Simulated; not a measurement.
# O4BP, PBE: a self-consistent calculation at fixed positions

Program: an electronic-structure code (development build), plane waves with its own PAW datasets. The cell is a crystal's, with a point defect. It was generated, and needn't be a real material.

## Input

Lengths are in Å, energies in eV and positions fractional. Keys for the starting density, mixing and convergence are left out.

```yaml
crystal:
  lattice:
    - [0.003386, 4.363124, 0.001155]
    - [4.389108, 0.003386, 0.004172]
    - [2.19305, 2.18237, -3.396695]
  atoms:
    - { symbol: O, position: [0.987566, 0.005451, 0.007032] }
    - { symbol: B, position: [0.765606, 0.245936, 0.492998] }
    - { symbol: O, position: [0.390886, 0.264983, 0.742286] }
    - { symbol: P, position: [0.728453, 0.117563, 0.272089] }
    - { symbol: O, position: [0.874476, 0.99975, 0.732856] }
    - { symbol: O, position: [0.00098, 0.600086, 0.263887] }
kpoints:
  mp_grid: { grid: [5, 5, 5], shift: [0.5, 0.0, 0.5] }
magnetization:
  spin_polarized: false
scf:
  occupations: { method: gaussian, width: 0.1779 }
  lower_state_search: "off"
hamiltonian:
  pseudopotentials: { kind: paw }
  xc: pbe
basis:
  ecutwfc: 420
```

## Result

- Free energy: -3163.7602 eV per cell, -527.2934 eV per atom (its zero depends on the PAW datasets)
- Energy extrapolated to zero smearing: -3163.7344 eV per cell
- Valence electrons: 32
- k-points at the start of the run: 63
- Spin: not polarised

Electrons near each atom are the smooth valence density's integral over a sphere (radii in Å: O 0.95, B 1.15, P 1.39). The spheres may overlap, only waves up to 11 Å⁻¹ are summed, and the values aren't ionic charges.

| Atom | Electrons |
|---|---|
| O 1 | 5.90 |
| B 2 | 5.61 |
| O 3 | 5.64 |
| P 4 | 6.51 |
| O 5 | 5.74 |
| O 6 | 5.70 |

Long-wave Fourier components of the smooth valence density, as its integral over the cell times exp(-iG·r), in electrons:

| h k l | d, Å | Re | Im |
|---|---|---|---|
| 0 1 0 | 3.691 | 6.87 | -5.44 |
| 0 1 1 | 3.684 | 9.99 | 8.05 |
| 1 0 0 | 3.673 | 8.86 | 4.71 |
| 1 0 1 | 3.671 | 5.86 | -6.92 |
| 0 0 1 | 3.399 | 1.37 | 2.17 |
| 1 1 1 | 3.097 | -0.08 | 2.17 |
| 1 -1 0 | 3.092 | 3.96 | -0.70 |
| 1 1 0 | 2.291 | 2.39 | 8.39 |
| 1 -1 1 | 2.288 | 2.69 | 8.63 |
| 1 1 2 | 2.287 | 6.28 | -8.72 |
| 1 -1 -1 | 2.286 | 5.51 | -8.11 |
| 0 2 1 | 2.195 | -0.93 | -0.88 |
| 2 0 1 | 2.182 | -2.97 | -2.18 |
| 0 1 -1 | 2.015 | -1.58 | -4.00 |

This state isn't known to be the ground state.
